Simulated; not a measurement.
# CuO2Ca2Br2, LDA with spin-orbit coupling: a self-consistent calculation at fixed positions

Program: an electronic-structure code (development build), plane waves with its own PAW datasets. The cell is strained, with displaced atoms. It was generated, and needn't be a real material.

## Input

Lengths are in Å, energies in eV and positions fractional. Keys for the starting density, mixing and convergence are left out.

```yaml
crystal:
  lattice:
    - [0.044765, 3.983778, 0.069285]
    - [3.691487, 0.044765, -0.000721]
    - [1.869733, 1.859931, -8.520115]
  atoms:
    - { symbol: Cu, position: [0.014934, 0.045408, 0.002458], spin: 1, spin_axis: [0.20964, 0.20854, -0.95528] }
    - { symbol: O, position: [0.515037, 0.987833, 0.992788] }
    - { symbol: O, position: [0.974124, 0.505697, 0.983074] }
    - { symbol: Ca, position: [0.431495, 0.388645, 0.187541] }
    - { symbol: Ca, position: [0.595737, 0.612203, 0.820847] }
    - { symbol: Br, position: [0.164538, 0.125204, 0.662841] }
    - { symbol: Br, position: [0.885701, 0.832946, 0.335953] }
kpoints:
  mp_grid: { grid: [5, 5, 2], shift: [0.0, 0.5, 0.0] }
magnetization:
  noncollinear: true
  spin_orbit: true
scf:
  occupations: { method: cold, width: 0.0342 }
hamiltonian:
  pseudopotentials: { kind: paw_fr }
  xc: lda
basis:
  ecutwfc: 420
```

## Result

- Free energy: -16608.4118 eV per cell, -2372.6303 eV per atom (its zero depends on the PAW datasets)
- Energy extrapolated to zero smearing: -16608.4119 eV per cell
- Valence electrons: 65
- k-points at the start of the run: 50
- Spin: spinor wavefunctions
- Total spin moment of the cell: about (0.0, 0.0, 0.0) μB

Electrons near each atom are the smooth valence density's integral over a sphere (radii in Å: Cu 1.40, O 0.95, Ca 1.40, Br 1.40). The spheres may overlap, only waves up to 11 Å⁻¹ are summed, and the values aren't ionic charges. The spin moments are the program's own, under a smooth weight round each atom that overlaps its neighbours', so an atom can show some of a neighbour's spin and they needn't add up to the total.

| Atom | Electrons | Spin moment (x, y, z), μB |
|---|---|---|
| Cu 1 | 19.64 | 0.00, 0.00, -0.02 |
| O 2 | 5.65 | 0.00, 0.00, -0.01 |
| O 3 | 5.76 | 0.00, 0.00, -0.01 |
| Ca 4 | 8.48 | 0.00, 0.00, 0.00 |
| Ca 5 | 8.65 | 0.00, 0.00, 0.00 |
| Br 6 | 6.11 | 0.00, 0.00, 0.00 |
| Br 7 | 6.10 | 0.00, 0.00, 0.00 |

Long-wave Fourier components of the smooth valence density, as its integral over the cell times exp(-iG·r), in electrons:

| h k l | d, Å | Re | Im |
|---|---|---|---|
| 0 0 1 | 8.550 | 30.7 | 0.45 |
| 0 0 2 | 4.275 | 13.1 | 1.53 |
| 1 0 0 | 3.908 | 9.44 | -0.03 |
| 1 0 1 | 3.847 | 7.55 | 0.67 |
| 0 1 1 | 3.608 | 5.98 | -3.64 |
| 0 1 0 | 3.607 | 9.71 | -3.16 |
| 1 0 -1 | 3.320 | 9.48 | 0.85 |
| 1 0 2 | 3.211 | 10.6 | 0.46 |
| 0 1 2 | 3.099 | 8.24 | -5.54 |
| 0 1 -1 | 3.097 | 11.3 | -3.77 |
| 0 0 3 | 2.850 | 17.3 | 2.16 |
| 1 1 1 | 2.739 | 19.2 | -7.75 |
| 1 -1 0 | 2.676 | 19.5 | 0.40 |
| 1 0 -2 | 2.641 | 24.7 | -0.86 |

This state isn't known to be the ground state.
